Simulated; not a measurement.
# OSnC2NH7, a composed functional: a self-consistent calculation at fixed positions

Program: an electronic-structure code (development build), plane waves with its own PAW datasets. The system is an isolated atom, molecule or cluster in a periodic box.

## Input

Lengths are in Å, energies in eV and positions fractional. Keys for the starting density, mixing and convergence are left out.

```yaml
crystal:
  lattice:
    - [14.817272, 0.0, 0.0]
    - [0.0, 14.168637, 0.0]
    - [0.0, 0.0, 14.705186]
  atoms:
    - { symbol: O, position: [0.433913741, 0.372889324, 0.359283684] }
    - { symbol: Sn, position: [0.527562954, 0.432677467, 0.436884282] }
    - { symbol: C, position: [0.491106501, 0.522186652, 0.525525036] }
    - { symbol: "N", position: [0.563220303, 0.564353218, 0.591752044] }
    - { symbol: C, position: [0.388044176, 0.541295799, 0.545275776] }
    - { symbol: H, position: [0.381055331, 0.39912117, 0.368898698] }
    - { symbol: H, position: [0.643434125, 0.410509603, 0.427166593] }
    - { symbol: H, position: [0.529500624, 0.588911132, 0.640716316] }
    - { symbol: H, position: [0.574610283, 0.627110676, 0.555906706] }
    - { symbol: H, position: [0.361761183, 0.572210067, 0.483979979] }
    - { symbol: H, position: [0.387747713, 0.596401709, 0.594686457] }
    - { symbol: H, position: [0.356565875, 0.480857318, 0.556954881] }
kpoints:
  mp_grid: { grid: [1, 1, 1], shift: [0.0, 0.0, 0.0] }
magnetization:
  spin_polarized: false
scf:
  occupations: { method: fixed }
  lower_state_search: "off"
hamiltonian:
  pseudopotentials: { kind: paw }
  xc: { exchange: r2scan, correlation: pbe }
basis:
  ecutwfc: 500
```

## Result

- Free energy: -7603.3057 eV per cell, -633.6088 eV per atom (its zero depends on the PAW datasets)
- Valence electrons: 40
- k-points at the start of the run: 1
- Spin: not polarised

Electrons near each atom are the smooth valence density's integral over a sphere (radii in Å: O 0.95, Sn 1.40, C 1.06, N 1.02, H 0.66). The spheres may overlap, only waves up to 11 Å⁻¹ are summed, and the values aren't ionic charges.

| Atom | Electrons |
|---|---|
| O 1 | 5.95 |
| Sn 2 | 12.68 |
| C 3 | 4.15 |
| N 4 | 5.41 |
| C 5 | 4.74 |
| H 6 | 1.33 |
| H 7 | 0.62 |
| H 8 | 1.13 |
| H 9 | 0.93 |
| H 10 | 0.91 |
| H 11 | 0.91 |
| H 12 | 1.02 |

Long-wave Fourier components of the smooth valence density, as its integral over the cell times exp(-iG·r), in electrons:

| h k l | d, Å | Re | Im |
|---|---|---|---|
| 1 0 0 | 14.817 | -35.4 | -2.24 |
| 0 0 1 | 14.705 | -33.8 | -4.69 |
| 0 1 0 | 14.169 | -34.5 | -5.47 |
| 1 0 1 | 10.438 | 28.7 | 6.11 |
| 1 0 -1 | 10.438 | 31.1 | -3.02 |
| 1 1 0 | 10.240 | 29.8 | 6.96 |
| 1 -1 0 | 10.240 | 31.2 | -3.60 |
| 0 1 1 | 10.203 | 21.3 | 6.77 |
| 0 1 -1 | 10.203 | 37.7 | 0.71 |
| 1 1 1 | 8.403 | -18.2 | -7.22 |
| 1 1 -1 | 8.403 | -34.1 | -2.74 |
| 1 -1 1 | 8.403 | -32.8 | -1.41 |
| 1 -1 -1 | 8.403 | -19.3 | 6.34 |
| 2 0 0 | 7.409 | 24.3 | 2.31 |

This state isn't known to be the ground state.
